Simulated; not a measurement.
# Al2Au2, PBE: a self-consistent calculation at fixed positions

Program: an electronic-structure code (development build), plane waves with its own PAW datasets. The cell is a known structure type with other elements put in, then strained and with its atoms displaced. It was generated, and needn't be a real material.

## Input

Lengths are in Å, energies in eV and positions fractional. Keys for the starting density, mixing and convergence are left out.

```yaml
crystal:
  lattice:
    - [3.702531, 0.010954, 0.040561]
    - [1.836569, -4.902956, 0.015878]
    - [-0.041804, -0.003382, -3.760853]
  atoms:
    - { symbol: Al, position: [0.368806, 0.20154, 0.770076] }
    - { symbol: Al, position: [0.601823, 0.802658, 0.24092] }
    - { symbol: Au, position: [0.1708, 0.7179, 0.759875] }
    - { symbol: Au, position: [0.86843, 0.28408, 0.235867] }
kpoints:
  mp_grid: { grid: [5, 4, 5], shift: [0.5, 0.5, 0.0] }
magnetization:
  spin_polarized: false
scf:
  occupations: { method: fermi_dirac }
  lower_state_search: "off"
hamiltonian:
  pseudopotentials: { kind: paw }
  xc: pbe
basis:
  ecutwfc: 420
```

## Result

- Free energy: -27374.2682 eV per cell, -6843.5671 eV per atom (its zero depends on the PAW datasets)
- Energy extrapolated to zero smearing: -27374.2453 eV per cell
- Valence electrons: 44
- k-points at the start of the run: 50
- Spin: not polarised

Electrons near each atom are the smooth valence density's integral over a sphere (radii in Å: Al 1.40, Au 1.40). The spheres may overlap, only waves up to 11 Å⁻¹ are summed, and the values aren't ionic charges.

| Atom | Electrons |
|---|---|
| Al 1 | 2.28 |
| Al 2 | 2.26 |
| Au 3 | 17.99 |
| Au 4 | 17.99 |

Long-wave Fourier components of the smooth valence density, as its integral over the cell times exp(-iG·r), in electrons:

| h k l | d, Å | Re | Im |
|---|---|---|---|
| 0 1 0 | 4.908 | -5.50 | 0.03 |
| 0 0 1 | 3.760 | 2.30 | 0.02 |
| 1 0 0 | 3.470 | 13.9 | -2.02 |
| 1 1 0 | 3.457 | 16.1 | -2.42 |
| 0 1 1 | 2.987 | -22.2 | -0.22 |
| 0 1 -1 | 2.982 | 21.5 | -0.47 |
| 1 0 -1 | 2.578 | -15.5 | 2.07 |
| 1 1 -1 | 2.571 | 15.7 | -2.24 |
| 1 0 1 | 2.524 | 16.7 | -1.84 |
| 1 1 1 | 2.520 | -13.4 | 1.54 |
| 1 -1 0 | 2.459 | -17.2 | 2.08 |
| 0 2 0 | 2.454 | -17.4 | 0.22 |
| 1 2 0 | 2.445 | -16.0 | 2.23 |
| 1 -1 -1 | 2.073 | -6.73 | 0.92 |

This state isn't known to be the ground state.
